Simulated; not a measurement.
# NiRh2S4, PBE: a self-consistent calculation at fixed positions

Program: an electronic-structure code (development build), plane waves with its own PAW datasets. The cell is a known structure type with other elements put in, then strained and with its atoms displaced. It was generated, and needn't be a real material.

## Input

Lengths are in Å, energies in eV and positions fractional. Keys for the starting density, mixing and convergence are left out.

```yaml
crystal:
  lattice:
    - [0.001683, 3.568275, -0.001726]
    - [6.157683, 0.002897, -0.00049]
    - [-2.869854, 1.785349, -5.306106]
  atoms:
    - { symbol: Ni, position: [0.960327, 0.991133, 0.014831] }
    - { symbol: Rh, position: [0.214702, 0.702848, 0.485627] }
    - { symbol: Rh, position: [0.68567, 0.336331, 0.550477] }
    - { symbol: S, position: [0.307631, 0.003049, 0.299962] }
    - { symbol: S, position: [0.615879, 0.005468, 0.72795] }
    - { symbol: S, position: [0.899672, 0.457433, 0.234081] }
    - { symbol: S, position: [0.111439, 0.542811, 0.769838] }
kpoints:
  mp_grid: { grid: [5, 4, 4], shift: [0.5, 0.0, 0.5] }
magnetization:
  spin_polarized: false
scf:
  occupations: { method: fermi_dirac, width: 0.0699 }
  lower_state_search: "off"
hamiltonian:
  pseudopotentials: { kind: paw }
  xc: pbe
basis:
  ecutwfc: 420
```

## Result

- Free energy: -22255.3482 eV per cell, -3179.3355 eV per atom (its zero depends on the PAW datasets)
- Energy extrapolated to zero smearing: -22255.3053 eV per cell
- Valence electrons: 76
- k-points at the start of the run: 40
- Spin: not polarised

Electrons near each atom are the smooth valence density's integral over a sphere (radii in Å: Ni 1.38, Rh 1.40, S 1.32). The spheres may overlap, only waves up to 11 Å⁻¹ are summed, and the values aren't ionic charges.

| Atom | Electrons |
|---|---|
| Ni 1 | 17.50 |
| Rh 2 | 16.46 |
| Rh 3 | 16.53 |
| S 4 | 5.27 |
| S 5 | 5.27 |
| S 6 | 5.45 |
| S 7 | 5.65 |

Long-wave Fourier components of the smooth valence density, as its integral over the cell times exp(-iG·r), in electrons:

| h k l | d, Å | Re | Im |
|---|---|---|---|
| 0 1 0 | 5.416 | 4.88 | 2.13 |
| 0 0 1 | 5.306 | -12.9 | 1.84 |
| 0 1 -1 | 5.234 | 21.5 | 2.21 |
| 1 0 1 | 3.383 | 11.7 | 0.86 |
| 1 0 0 | 3.381 | 13.2 | 1.90 |
| 0 1 1 | 3.120 | 23.1 | -3.39 |
| 1 1 0 | 3.088 | 27.2 | 7.52 |
| 1 -1 1 | 3.086 | 27.2 | 7.45 |
| 0 2 -1 | 3.076 | 27.3 | 0.43 |
| 0 1 -2 | 3.016 | 13.5 | 2.67 |
| 0 2 0 | 2.708 | 8.05 | 4.36 |
| 1 1 1 | 2.693 | -10.4 | 1.24 |
| 1 -1 0 | 2.689 | -8.74 | -5.20 |
| 0 0 2 | 2.653 | 22.1 | -5.61 |

This state isn't known to be the ground state.
